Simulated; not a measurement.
# Rh2Fe2S4, PBE: a self-consistent calculation at fixed positions

Program: an electronic-structure code (development build), plane waves with its own PAW datasets. The cell is a known structure type with other elements put in, then strained and with its atoms displaced. It was generated, and needn't be a real material.

## Input

Lengths are in Å, energies in eV and positions fractional. Keys for the starting density, mixing and convergence are left out.

```yaml
crystal:
  lattice:
    - [-0.026266, 5.030617, 0.035394]
    - [5.582776, -2.544142, -0.024715]
    - [-2.946011, -0.025293, -5.783435]
  atoms:
    - { symbol: Rh, position: [0.643587, 0.33837, 0.637773], spin: 1.0 }
    - { symbol: Rh, position: [0.325534, 0.660064, 0.365889], spin: 1.0 }
    - { symbol: Fe, position: [0.235446, 0.987543, 0.980933], spin: 4.0 }
    - { symbol: Fe, position: [0.746606, 0.981925, 0.993804], spin: 4.0 }
    - { symbol: S, position: [0.966562, 0.964664, 0.737089] }
    - { symbol: S, position: [0.049847, 0.08196, 0.297553] }
    - { symbol: S, position: [0.32274, 0.654678, 0.906165] }
    - { symbol: S, position: [0.693803, 0.379169, 0.10027] }
kpoints:
  mp_grid: { grid: [4, 4, 3], shift: [0.0, 0.0, 0.5] }
magnetization:
  spin_polarized: true
scf:
  occupations: { method: fermi_dirac }
hamiltonian:
  pseudopotentials: { kind: paw }
  xc: pbe
basis:
  ecutwfc: 420
```

## Result

- Free energy: -25370.8744 eV per cell, -3171.3593 eV per atom (its zero depends on the PAW datasets)
- Energy extrapolated to zero smearing: -25370.7060 eV per cell
- Valence electrons: 90
- k-points at the start of the run: 26
- Spin: collinear
- Total spin moment of the cell: about 0.1 μB

Electrons near each atom are the smooth valence density's integral over a sphere (radii in Å: Rh 1.40, Fe 1.40, S 1.32). The spheres may overlap, only waves up to 11 Å⁻¹ are summed, and the values aren't ionic charges. The spin moments are the program's own, from other spheres that don't overlap.

| Atom | Electrons | Spin moment, μB |
|---|---|---|
| Rh 1 | 15.61 | 0.97 |
| Rh 2 | 15.61 | -0.98 |
| Fe 3 | 16.43 | 1.51 |
| Fe 4 | 16.51 | -1.42 |
| S 5 | 5.67 | 0.00 |
| S 6 | 5.28 | -0.02 |
| S 7 | 5.43 | -0.01 |
| S 8 | 5.14 | 0.03 |

Long-wave Fourier components of the smooth valence density, as its integral over the cell times exp(-iG·r), in electrons:

| h k l | d, Å | Re | Im |
|---|---|---|---|
| 0 0 1 | 5.787 | 15.3 | 2.52 |
| 0 1 -1 | 5.070 | 20.4 | 0.34 |
| 0 1 0 | 4.966 | 15.1 | 2.00 |
| 1 -1 0 | 4.516 | -5.57 | -0.56 |
| 1 0 0 | 4.459 | -8.96 | -1.59 |
| 1 0 -1 | 3.971 | 19.4 | 3.03 |
| 1 -1 1 | 3.950 | 19.9 | 1.85 |
| 1 -1 -1 | 3.267 | -9.66 | -1.26 |
| 1 0 1 | 3.213 | -5.80 | 0.01 |
| 0 1 -2 | 3.211 | 41.1 | -1.53 |
| 0 1 1 | 3.132 | 36.8 | 5.39 |
| 1 -2 1 | 2.982 | -7.06 | -0.44 |
| 1 1 -1 | 2.958 | -7.20 | -2.47 |
| 0 0 2 | 2.893 | 16.4 | 4.58 |

This state isn't known to be the ground state.
